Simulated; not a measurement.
# KCu2Pt2, PBE +U with spin-orbit coupling: a self-consistent calculation at fixed positions

Program: an electronic-structure code (development build), plane waves with its own PAW datasets. The cell is a known structure type with other elements put in, at an estimated volume. It was generated, and needn't be a real material.

## Input

Lengths are in Å, energies in eV and positions fractional. Keys for the starting density, mixing and convergence are left out.

```yaml
crystal:
  lattice:
    - [0.0, 3.778319, 0.0]
    - [3.778319, 0.0, 0.0]
    - [1.88916, 1.88916, -6.316331]
  atoms:
    - { symbol: K, position: [0.0, 0.0, 0.0] }
    - { symbol: Cu, position: [0.75, 0.25, 0.5], spin: 1, spin_axis: [0.27546, 0.27546, -0.921] }
    - { symbol: Cu, position: [0.25, 0.75, 0.5], spin: 1, spin_axis: [0.27546, 0.27546, -0.921] }
    - { symbol: Pt, position: [0.36, 0.36, 0.28] }
    - { symbol: Pt, position: [0.64, 0.64, 0.72] }
kpoints:
  mp_grid: { grid: [5, 5, 3], shift: [0.0, 0.0, 0.0] }
magnetization:
  noncollinear: true
  spin_orbit: true
scf:
  occupations: { method: fermi_dirac }
hamiltonian:
  pseudopotentials: { kind: paw_fr }
  xc: pbe
  hubbard:
    sites: [{ species: Cu, l: d, u_eff: 5.3 }]
    projectors: all-electron-ortho-atomic
basis:
  ecutwfc: 420
```

## Result

- Free energy: -39900.2708 eV per cell, -7980.0542 eV per atom (its zero depends on the PAW datasets)
- Energy extrapolated to zero smearing: -39900.2256 eV per cell
- Valence electrons: 83
- k-points at the start of the run: 24
- Spin: spinor wavefunctions, with every site's spin moment under 0.01 μB

Electrons near each atom are the smooth valence density's integral over a sphere (radii in Å: K 1.40, Cu 1.40, Pt 1.40). The spheres may overlap, only waves up to 11 Å⁻¹ are summed, and the values aren't ionic charges.

| Atom | Electrons |
|---|---|
| K 1 | 7.97 |
| Cu 2 | 19.32 |
| Cu 3 | 19.32 |
| Pt 4 | 17.07 |
| Pt 5 | 17.07 |

Eigenvalues of the Hubbard occupation matrices (spin and orbital together):

- Cu 2 3d: 0.97 0.97 0.98 0.98 0.98 0.98 0.99 0.99 0.99 0.99
- Cu 3 3d: 0.97 0.97 0.98 0.98 0.98 0.98 0.99 0.99 0.99 0.99

Long-wave Fourier components of the smooth valence density, as its integral over the cell times exp(-iG·r), in electrons:

| h k l | d, Å | Re | Im |
|---|---|---|---|
| 0 0 1 | 6.316 | -33.9 | 0.00 |
| 0 1 1 | 3.620 | -10.2 | 0.00 |
| 1 0 1 | 3.620 | -10.2 | 0.00 |
| 0 1 0 | 3.620 | -10.2 | 0.00 |
| 1 0 0 | 3.620 | -10.2 | 0.00 |
| 0 0 2 | 3.158 | 13.9 | 0.00 |
| 0 1 2 | 2.812 | 22.6 | 0.00 |
| 1 0 2 | 2.812 | 22.6 | 0.00 |
| 0 1 -1 | 2.812 | 22.6 | 0.00 |
| 1 0 -1 | 2.812 | 22.6 | 0.00 |
| 1 -1 0 | 2.672 | -3.75 | 0.00 |
| 1 1 1 | 2.672 | -3.75 | 0.00 |
| 1 1 2 | 2.461 | 27.1 | 0.00 |
| 1 -1 1 | 2.461 | 27.1 | 0.00 |

This state isn't known to be the ground state.
